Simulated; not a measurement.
# TmNi3B, PBE: a self-consistent calculation at fixed positions

Program: an electronic-structure code (development build), plane waves with its own PAW datasets. The cell is a known structure type with other elements put in, then strained and with its atoms displaced. It was generated, and needn't be a real material.

## Input

Lengths are in Å, energies in eV and positions fractional. Keys for the starting density, mixing and convergence are left out.

```yaml
crystal:
  lattice:
    - [3.936076, -0.020833, -0.006246]
    - [-0.020833, 3.877639, 0.042027]
    - [-0.006246, 0.042027, 3.929856]
  atoms:
    - { symbol: Tm, position: [0.035046, 0.004019, 0.015168] }
    - { symbol: Ni, position: [0.002441, 0.498413, 0.500271] }
    - { symbol: Ni, position: [0.486691, 0.001419, 0.500099] }
    - { symbol: Ni, position: [0.50205, 0.523348, 0.986342] }
    - { symbol: B, position: [0.490191, 0.511055, 0.509283] }
kpoints:
  mp_grid: { grid: [5, 5, 5], shift: [0.5, 0.5, 0.5] }
magnetization:
  spin_polarized: false
scf:
  occupations: { method: fermi_dirac }
  lower_state_search: "off"
hamiltonian:
  pseudopotentials: { kind: paw }
  xc: pbe
basis:
  ecutwfc: 420
```

## Result

- Free energy: -30587.6090 eV per cell, -6117.5218 eV per atom (its zero depends on the PAW datasets)
- Energy extrapolated to zero smearing: -30587.3528 eV per cell
- Valence electrons: 80
- k-points at the start of the run: 63
- Spin: not polarised

Electrons near each atom are the smooth valence density's integral over a sphere (radii in Å: Tm 1.40, Ni 1.38, B 1.15). The spheres may overlap, only waves up to 11 Å⁻¹ are summed, and the values aren't ionic charges.

| Atom | Electrons |
|---|---|
| Tm 1 | 21.16 |
| Ni 2 | 18.05 |
| Ni 3 | 18.14 |
| Ni 4 | 18.09 |
| B 5 | 3.47 |

Long-wave Fourier components of the smooth valence density, as its integral over the cell times exp(-iG·r), in electrons:

| h k l | d, Å | Re | Im |
|---|---|---|---|
| 1 0 0 | 3.936 | 0.57 | -5.39 |
| 0 0 1 | 3.929 | 0.81 | -0.26 |
| 0 1 0 | 3.877 | 1.10 | 1.61 |
| 0 1 1 | 2.790 | 3.09 | -0.96 |
| 1 0 -1 | 2.785 | 3.07 | 0.88 |
| 1 -1 0 | 2.777 | 2.82 | -1.87 |
| 1 0 1 | 2.776 | 2.41 | -4.32 |
| 1 1 0 | 2.747 | 2.54 | -6.62 |
| 0 1 -1 | 2.730 | 3.40 | 4.30 |
| 1 -1 -1 | 2.287 | 46.9 | -0.12 |
| 1 1 1 | 2.266 | 45.9 | -4.33 |
| 1 -1 1 | 2.249 | 45.6 | -0.49 |
| 1 1 -1 | 2.238 | 45.8 | -3.93 |
| 2 0 0 | 1.968 | 41.5 | -3.66 |

This state isn't known to be the ground state.
